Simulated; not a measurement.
# FeN, a composed functional: a self-consistent calculation at fixed positions

Program: an electronic-structure code (development build), plane waves with its own PAW datasets. The cell is a known structure type with other elements put in, at an estimated volume. It was generated, and needn't be a real material.

## Input

Lengths are in Å, energies in eV and positions fractional. Keys for the starting density, mixing and convergence are left out.

```yaml
crystal:
  lattice:
    - [0.0, 1.99696, 1.99696]
    - [1.99696, 0.0, 1.99696]
    - [1.99696, 1.99696, 0.0]
  atoms:
    - { symbol: Fe, position: [0.0, 0.0, 0.0], spin: 4.0 }
    - { symbol: "N", position: [0.5, 0.5, 0.5] }
kpoints:
  mp_grid: { grid: [8, 8, 8], shift: [0, 0, 0] }
magnetization:
  spin_polarized: true
scf:
  occupations: { method: fermi_dirac }
hamiltonian:
  pseudopotentials: { kind: paw }
  xc: { exchange: pbesol, correlation: pbesol, exx: { coeff: 0.366 } }
basis:
  ecutwfc: 420
```

## Result

- Free energy: -4841.0285 eV per cell, -2420.5142 eV per atom (its zero depends on the PAW datasets)
- Energy extrapolated to zero smearing: -4841.0276 eV per cell
- Valence electrons: 21
- k-points at the start of the run: 29
- Spin: collinear
- Total spin moment of the cell: about 4.8 μB

Electrons near each atom are the smooth valence density's integral over a sphere (radii in Å: Fe 1.40, N 1.02). The spheres may overlap, only waves up to 11 Å⁻¹ are summed, and the values aren't ionic charges. The spin moments are the program's own, from other spheres that don't overlap.

| Atom | Electrons | Spin moment, μB |
|---|---|---|
| Fe 1 | 16.54 | 3.90 |
| N 2 | 5.26 | 0.55 |

Long-wave Fourier components of the smooth valence density, as its integral over the cell times exp(-iG·r), in electrons:

| h k l | d, Å | Re | Im |
|---|---|---|---|
| 0 0 1 | 2.306 | 6.75 | 0.00 |
| 0 1 0 | 2.306 | 6.75 | 0.00 |
| 1 0 0 | 2.306 | 6.75 | 0.00 |
| 1 1 1 | 2.306 | 6.75 | 0.00 |
| 0 1 1 | 1.997 | 10.4 | 0.00 |
| 1 0 1 | 1.997 | 10.4 | 0.00 |
| 1 1 0 | 1.997 | 10.4 | 0.00 |
| 0 1 -1 | 1.412 | 6.27 | 0.00 |
| 1 0 -1 | 1.412 | 6.27 | 0.00 |
| 1 1 2 | 1.412 | 6.27 | 0.00 |
| 1 -1 0 | 1.412 | 6.26 | 0.00 |
| 1 2 1 | 1.412 | 6.26 | 0.00 |
| 2 1 1 | 1.412 | 6.26 | 0.00 |
| 0 1 2 | 1.204 | 3.59 | 0.00 |

This state isn't known to be the ground state.
